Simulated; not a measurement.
# Co2O8Ca4, LDA: a self-consistent calculation at fixed positions

Program: an electronic-structure code (development build), plane waves with its own PAW datasets. The cell is a known structure type with other elements put in, at an estimated volume. It was generated, and needn't be a real material.

## Input

Lengths are in Å, energies in eV and positions fractional. Keys for the starting density, mixing and convergence are left out.

```yaml
crystal:
  lattice:
    - [5.54759364, 0.0, 0.0]
    - [0.0, 9.35392741, 0.0]
    - [0.0, 0.0, 3.14935265]
  atoms:
    - { symbol: Co, position: [0.0, 0.0, 0.0] }
    - { symbol: Co, position: [0.5, 0.5, 0.0] }
    - { symbol: O, position: [0.3631, 0.3097, 0.0] }
    - { symbol: O, position: [0.6369, 0.6903, 0.0] }
    - { symbol: O, position: [0.8631, 0.1903, 0.0] }
    - { symbol: O, position: [0.1369, 0.8097, 0.0] }
    - { symbol: Ca, position: [0.0718, 0.31768, 0.5] }
    - { symbol: Ca, position: [0.9282, 0.68232, 0.5] }
    - { symbol: Ca, position: [0.5718, 0.18232, 0.5] }
    - { symbol: Ca, position: [0.4282, 0.81768, 0.5] }
    - { symbol: O, position: [0.2257, 0.0502, 0.5] }
    - { symbol: O, position: [0.7743, 0.9498, 0.5] }
    - { symbol: O, position: [0.7257, 0.4498, 0.5] }
    - { symbol: O, position: [0.2743, 0.5502, 0.5] }
kpoints:
  mp_grid: { grid: [3, 2, 6], shift: [0.5, 0.0, 0.5] }
magnetization:
  spin_polarized: false
scf:
  occupations: { method: fermi_dirac, width: 0.0209 }
  lower_state_search: "off"
hamiltonian:
  pseudopotentials: { kind: paw }
  xc: lda
basis:
  ecutwfc: 420
```

## Result

- Free energy: -21667.2689 eV per cell, -1547.6621 eV per atom (its zero depends on the PAW datasets)
- Energy extrapolated to zero smearing: -21667.2559 eV per cell
- Valence electrons: 122
- k-points at the start of the run: 12
- Spin: not polarised

Electrons near each atom are the smooth valence density's integral over a sphere (radii in Å: Co 1.39, O 0.95, Ca 1.40). The spheres may overlap, only waves up to 11 Å⁻¹ are summed, and the values aren't ionic charges.

| Atom | Electrons |
|---|---|
| Co 1 | 17.02 |
| Co 2 | 17.02 |
| O 3 | 5.66 |
| O 4 | 5.66 |
| O 5 | 5.66 |
| O 6 | 5.66 |
| Ca 7 | 8.84 |
| Ca 8 | 8.84 |
| Ca 9 | 8.84 |
| Ca 10 | 8.84 |
| O 11 | 5.53 |
| O 12 | 5.53 |
| O 13 | 5.53 |
| O 14 | 5.53 |

Long-wave Fourier components of the smooth valence density, as its integral over the cell times exp(-iG·r), in electrons:

| h k l | d, Å | Re | Im |
|---|---|---|---|
| 1 1 0 | 4.771 | 26.5 | 0.00 |
| 1 -1 0 | 4.771 | 26.5 | 0.00 |
| 0 2 0 | 4.677 | 10.6 | 0.00 |
| 1 2 0 | 3.576 | 7.34 | 0.00 |
| 1 -2 0 | 3.576 | -7.34 | 0.00 |
| 0 0 1 | 3.149 | 1.74 | 0.00 |
| 2 0 0 | 2.774 | 18.0 | 0.00 |
| 1 3 0 | 2.718 | 33.0 | 0.00 |
| 1 -3 0 | 2.718 | 33.0 | 0.00 |
| 2 1 0 | 2.659 | -0.89 | 0.00 |
| 2 -1 0 | 2.659 | 0.89 | 0.00 |
| 1 1 1 | 2.628 | 32.3 | 0.00 |
| 1 1 -1 | 2.628 | 32.3 | 0.00 |
| 1 -1 1 | 2.628 | 32.3 | 0.00 |

This state isn't known to be the ground state.
